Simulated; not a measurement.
# Cu5Tb, PBE: a self-consistent calculation at fixed positions

Program: an electronic-structure code (development build), plane waves with its own PAW datasets. The cell is a known structure type with other elements put in, then strained and with its atoms displaced. It was generated, and needn't be a real material.

## Input

Lengths are in Å, energies in eV and positions fractional. Keys for the starting density, mixing and convergence are left out.

```yaml
crystal:
  lattice:
    - [4.927613, 0.051737, -0.003491]
    - [-2.419001, 4.305675, -0.033681]
    - [-0.002871, -0.03364, 4.07333]
  atoms:
    - { symbol: Cu, position: [0.464131, 0.982669, 0.484087] }
    - { symbol: Cu, position: [0.537632, 0.463707, 0.523042] }
    - { symbol: Cu, position: [0.950894, 0.467871, 0.469952] }
    - { symbol: Cu, position: [0.332177, 0.755763, 0.019812] }
    - { symbol: Cu, position: [0.667901, 0.343819, 0.967999] }
    - { symbol: Tb, position: [0.013413, 0.040467, 0.03669] }
kpoints:
  mp_grid: { grid: [4, 4, 5], shift: [0.5, 0.0, 0.0] }
magnetization:
  spin_polarized: false
scf:
  occupations: { method: gaussian, width: 0.0839 }
  lower_state_search: "off"
hamiltonian:
  pseudopotentials: { kind: paw }
  xc: pbe
basis:
  ecutwfc: 420
```

## Result

- Free energy: -43062.8208 eV per cell, -7177.1368 eV per atom (its zero depends on the PAW datasets)
- Energy extrapolated to zero smearing: -43062.7885 eV per cell
- Valence electrons: 114
- k-points at the start of the run: 40
- Spin: not polarised

Electrons near each atom are the smooth valence density's integral over a sphere (radii in Å: Cu 1.40, Tb 1.40). The spheres may overlap, only waves up to 11 Å⁻¹ are summed, and the values aren't ionic charges.

| Atom | Electrons |
|---|---|
| Cu 1 | 19.08 |
| Cu 2 | 19.20 |
| Cu 3 | 19.08 |
| Cu 4 | 18.89 |
| Cu 5 | 19.13 |
| Tb 6 | 16.96 |

Long-wave Fourier components of the smooth valence density, as its integral over the cell times exp(-iG·r), in electrons:

| h k l | d, Å | Re | Im |
|---|---|---|---|
| 0 1 0 | 4.330 | -10.4 | -6.14 |
| 1 0 0 | 4.321 | -18.3 | 3.98 |
| 1 -1 0 | 4.245 | -25.9 | -15.8 |
| 0 0 1 | 4.073 | -2.41 | -4.35 |
| 0 1 -1 | 2.991 | 13.6 | 9.37 |
| 1 0 -1 | 2.978 | 15.9 | 0.82 |
| 1 0 1 | 2.950 | 7.21 | -11.9 |
| 1 -1 1 | 2.949 | 11.9 | 9.20 |
| 0 1 1 | 2.943 | 20.7 | -0.76 |
| 1 -1 -1 | 2.929 | 3.19 | 1.71 |
| 1 1 0 | 2.514 | 23.1 | -22.2 |
| 1 -2 0 | 2.469 | 17.4 | 24.6 |
| 2 -1 0 | 2.463 | 24.2 | 16.2 |
| 0 2 0 | 2.165 | 24.5 | 20.5 |

This state isn't known to be the ground state.
